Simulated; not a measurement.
# O6Cr2, PBE with spin-orbit coupling: a self-consistent calculation at fixed positions

Program: an electronic-structure code (development build), plane waves with its own PAW datasets. The cell is strained, with displaced atoms. It was generated, and needn't be a real material.

## Input

Lengths are in Å, energies in eV and positions fractional. Keys for the starting density, mixing and convergence are left out.

```yaml
crystal:
  lattice:
    - [2.41619453, 4.41370583, 0.04560834]
    - [2.42304487, -4.41753968, 0.0060596]
    - [-0.06196053, -0.02654299, -5.85316583]
  atoms:
    - { symbol: O, position: [0.15770152, 0.46468781, 0.74992459] }
    - { symbol: O, position: [0.46564163, 0.15252656, 0.23509361] }
    - { symbol: Cr, position: [0.91834059, 0.12093248, 0.72577456], spin: 3, spin_axis: [-0.01059, -0.00453, -0.99993] }
    - { symbol: Cr, position: [0.09308746, 0.90460504, 0.23685319], spin: 3, spin_axis: [-0.01059, -0.00453, -0.99993] }
    - { symbol: O, position: [0.8812214, 0.89360671, 0.01764778] }
    - { symbol: O, position: [0.87854585, 0.86784797, 0.48577473] }
    - { symbol: O, position: [0.67956866, 0.20808555, 0.75878917] }
    - { symbol: O, position: [0.20862237, 0.66313057, 0.25538044] }
kpoints:
  mp_grid: { grid: [4, 4, 3], shift: [0.5, 0.0, 0.0] }
magnetization:
  noncollinear: true
  spin_orbit: true
scf:
  occupations: { method: cold, width: 0.0501 }
hamiltonian:
  pseudopotentials: { kind: paw_fr }
  xc: pbe
basis:
  ecutwfc: 420
```

## Result

- Free energy: -10154.9707 eV per cell, -1269.3713 eV per atom (its zero depends on the PAW datasets)
- Energy extrapolated to zero smearing: -10154.9707 eV per cell
- Valence electrons: 64
- k-points at the start of the run: 48
- Spin: spinor wavefunctions, with every site's spin moment under 0.01 μB

Electrons near each atom are the smooth valence density's integral over a sphere (radii in Å: O 0.95, Cr 1.40). The spheres may overlap, only waves up to 11 Å⁻¹ are summed, and the values aren't ionic charges.

| Atom | Electrons |
|---|---|
| O 1 | 5.81 |
| O 2 | 5.63 |
| Cr 3 | 16.73 |
| Cr 4 | 16.73 |
| O 5 | 5.72 |
| O 6 | 5.68 |
| O 7 | 5.79 |
| O 8 | 5.62 |

Long-wave Fourier components of the smooth valence density, as its integral over the cell times exp(-iG·r), in electrons:

| h k l | d, Å | Re | Im |
|---|---|---|---|
| 0 0 1 | 5.852 | -0.20 | -1.37 |
| 1 -1 0 | 4.415 | 3.87 | 0.96 |
| 0 1 0 | 4.246 | 21.0 | -0.18 |
| 1 0 0 | 4.240 | 23.0 | 0.69 |
| 1 -1 -1 | 3.540 | 25.0 | -0.28 |
| 1 -1 1 | 3.510 | -25.8 | -3.76 |
| 1 0 -1 | 3.472 | 14.5 | -4.57 |
| 0 1 -1 | 3.461 | -18.3 | 5.57 |
| 0 1 1 | 3.414 | 19.2 | -5.27 |
| 1 0 1 | 3.397 | -16.6 | 2.63 |
| 0 0 2 | 2.926 | -26.1 | -4.46 |
| 1 -2 0 | 2.517 | 5.21 | -14.1 |
| 2 -1 0 | 2.513 | 7.36 | 12.8 |
| 1 -1 -2 | 2.449 | 11.8 | 1.24 |

This state isn't known to be the ground state.
